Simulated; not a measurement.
# Se8K4Ge2, PBEsol: a self-consistent calculation at fixed positions

Program: an electronic-structure code (development build), plane waves with its own PAW datasets. The cell is a slab in vacuum. It was generated, and needn't be a real material.

## Input

Lengths are in Å, energies in eV and positions fractional. Keys for the starting density, mixing and convergence are left out.

```yaml
crystal:
  lattice:
    - [7.485306, 0.0, 0.0]
    - [0.245485, 10.474563, 0.0]
    - [0.0, 0.0, 22.76362439]
  atoms:
    - { symbol: Se, position: [0.735945, 0.436295, 0.45079418] }
    - { symbol: Se, position: [0.23126, 0.569405, 0.42540613] }
    - { symbol: Se, position: [0.732151, 0.063626, 0.4537276] }
    - { symbol: Se, position: [0.221501, 0.936923, 0.42878851] }
    - { symbol: K, position: [0.935969, 0.760973, 0.46869495] }
    - { symbol: K, position: [0.430686, 0.244879, 0.41287703] }
    - { symbol: Se, position: [0.144624, 0.748488, 0.58553355] }
    - { symbol: Se, position: [0.124819, 0.261123, 0.52044622] }
    - { symbol: Ge, position: [0.411712, 0.749217, 0.42879861] }
    - { symbol: Ge, position: [0.917074, 0.253295, 0.45152032] }
    - { symbol: Se, position: [0.565349, 0.754861, 0.5179762] }
    - { symbol: Se, position: [0.587853, 0.25019, 0.58712297] }
    - { symbol: K, position: [0.400129, 0.998011, 0.5508934] }
    - { symbol: K, position: [0.390493, 0.502717, 0.54986555] }
kpoints:
  mp_grid: { grid: [3, 2, 1], shift: [0.0, 0.5, 0.0] }
magnetization:
  spin_polarized: false
scf:
  occupations: { method: fermi_dirac }
hamiltonian:
  pseudopotentials: { kind: paw }
  xc: pbesol
basis:
  ecutwfc: 420
efield:
  axis: 3
  dipole_correction: true
```

## Result

- Free energy: -57966.0909 eV per cell, -4140.4351 eV per atom (its zero depends on the PAW datasets)
- Energy extrapolated to zero smearing: -57965.7221 eV per cell
- Valence electrons: 192
- k-points at the start of the run: 3
- Spin: not polarised

Electrons near each atom are the smooth valence density's integral over a sphere (radii in Å: Se 1.40, K 1.40, Ge 1.40). The spheres may overlap, only waves up to 11 Å⁻¹ are summed, and the values aren't ionic charges.

| Atom | Electrons |
|---|---|
| Se 1 | 14.89 |
| Se 2 | 14.90 |
| Se 3 | 14.84 |
| Se 4 | 14.89 |
| K 5 | 7.90 |
| K 6 | 7.84 |
| Se 7 | 14.67 |
| Se 8 | 14.98 |
| Ge 9 | 12.95 |
| Ge 10 | 13.03 |
| Se 11 | 14.97 |
| Se 12 | 14.65 |
| K 13 | 7.87 |
| K 14 | 7.88 |

Long-wave Fourier components of the smooth valence density, as its integral over the cell times exp(-iG·r), in electrons:

| h k l | d, Å | Re | Im |
|---|---|---|---|
| 0 0 1 | 22.764 | -176 | -14.1 |
| 0 0 2 | 11.382 | 134 | 26.2 |
| 0 1 0 | 10.475 | -0.01 | 0.84 |
| 0 1 1 | 9.515 | 1.28 | -0.31 |
| 0 1 -1 | 9.515 | -1.58 | -0.62 |
| 0 1 2 | 7.707 | -1.68 | -0.70 |
| 0 1 -2 | 7.707 | 2.82 | -0.45 |
| 0 0 3 | 7.588 | -77.0 | -34.6 |
| 1 0 0 | 7.483 | -17.2 | -18.6 |
| 1 0 1 | 7.109 | 14.0 | 11.6 |
| 1 0 -1 | 7.109 | 15.6 | 18.3 |
| 1 0 2 | 6.253 | -8.66 | 1.65 |
| 1 0 -2 | 6.253 | -8.12 | -11.9 |
| 1 1 0 | 6.158 | 32.1 | -5.97 |

This state isn't known to be the ground state.
